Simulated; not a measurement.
# Ga3Nb, HSE06: a self-consistent calculation at fixed positions

Program: an electronic-structure code (development build), plane waves with its own PAW datasets. The cell is strained, with displaced atoms. It was generated, and needn't be a real material.

## Input

Lengths are in Å, energies in eV and positions fractional. Keys for the starting density, mixing and convergence are left out.

```yaml
crystal:
  lattice:
    - [0.054511, 3.78262, -0.044097]
    - [3.880068, 0.054511, -0.011031]
    - [1.980008, 1.969411, -4.298585]
  atoms:
    - { symbol: Ga, position: [0.518291, 0.502137, 0.982622] }
    - { symbol: Nb, position: [0.022617, 0.018617, 0.989576], spin: 1.0 }
    - { symbol: Ga, position: [0.752055, 0.270583, 0.484147] }
    - { symbol: Ga, position: [0.247812, 0.751012, 0.474355] }
kpoints:
  mp_grid: { grid: [3, 3, 3], shift: [0, 0, 0] }
magnetization:
  spin_polarized: true
scf:
  occupations: { method: methfessel_paxton, width: 0.0899 }
hamiltonian:
  pseudopotentials: { kind: paw }
  xc: hse06
basis:
  ecutwfc: 420
```

## Result

The hybrid ran on the mesh above. Its free energy and density were then corrected to a 5×5×4 mesh, by adding the change that a PBE run showed between the two meshes.

- Free energy: -15906.0433 eV per cell, -3976.5108 eV per atom (its zero depends on the PAW datasets)
- Valence electrons: 52
- k-points at the start of the run: 14
- Spin: collinear
- Total spin moment of the cell: about 0.0 μB

Electrons near each atom are the smooth valence density's integral over a sphere (radii in Å: Ga 1.40, Nb 1.40). The spheres may overlap, only waves up to 11 Å⁻¹ are summed, and the values aren't ionic charges. The spin moments are the program's own, from other spheres that don't overlap.

| Atom | Electrons | Spin moment, μB |
|---|---|---|
| Ga 1 | 12.24 | 0.00 |
| Nb 2 | 11.42 | 0.13 |
| Ga 3 | 12.23 | -0.01 |
| Ga 4 | 12.23 | -0.01 |

Long-wave Fourier components of the smooth valence density, as its integral over the cell times exp(-iG·r), in electrons:

| h k l | d, Å | Re | Im |
|---|---|---|---|
| 0 0 1 | 4.270 | -1.35 | -1.01 |
| 0 1 1 | 3.539 | 0.04 | -1.26 |
| 0 1 0 | 3.525 | -3.10 | -0.73 |
| 1 0 1 | 3.487 | -2.74 | -0.69 |
| 1 0 0 | 3.428 | -1.68 | 0.00 |
| 1 1 1 | 2.747 | -2.52 | -2.45 |
| 1 -1 0 | 2.670 | -2.64 | -2.17 |
| 1 1 2 | 2.332 | 27.6 | 3.05 |
| 0 1 2 | 2.301 | -4.82 | -1.88 |
| 1 0 2 | 2.300 | -1.97 | -0.54 |
| 0 1 -1 | 2.289 | -2.69 | 0.02 |
| 1 1 0 | 2.288 | 27.3 | -3.19 |
| 1 -1 1 | 2.277 | 27.2 | 3.26 |
| 1 -1 -1 | 2.251 | 26.9 | -2.92 |

This state isn't known to be the ground state.
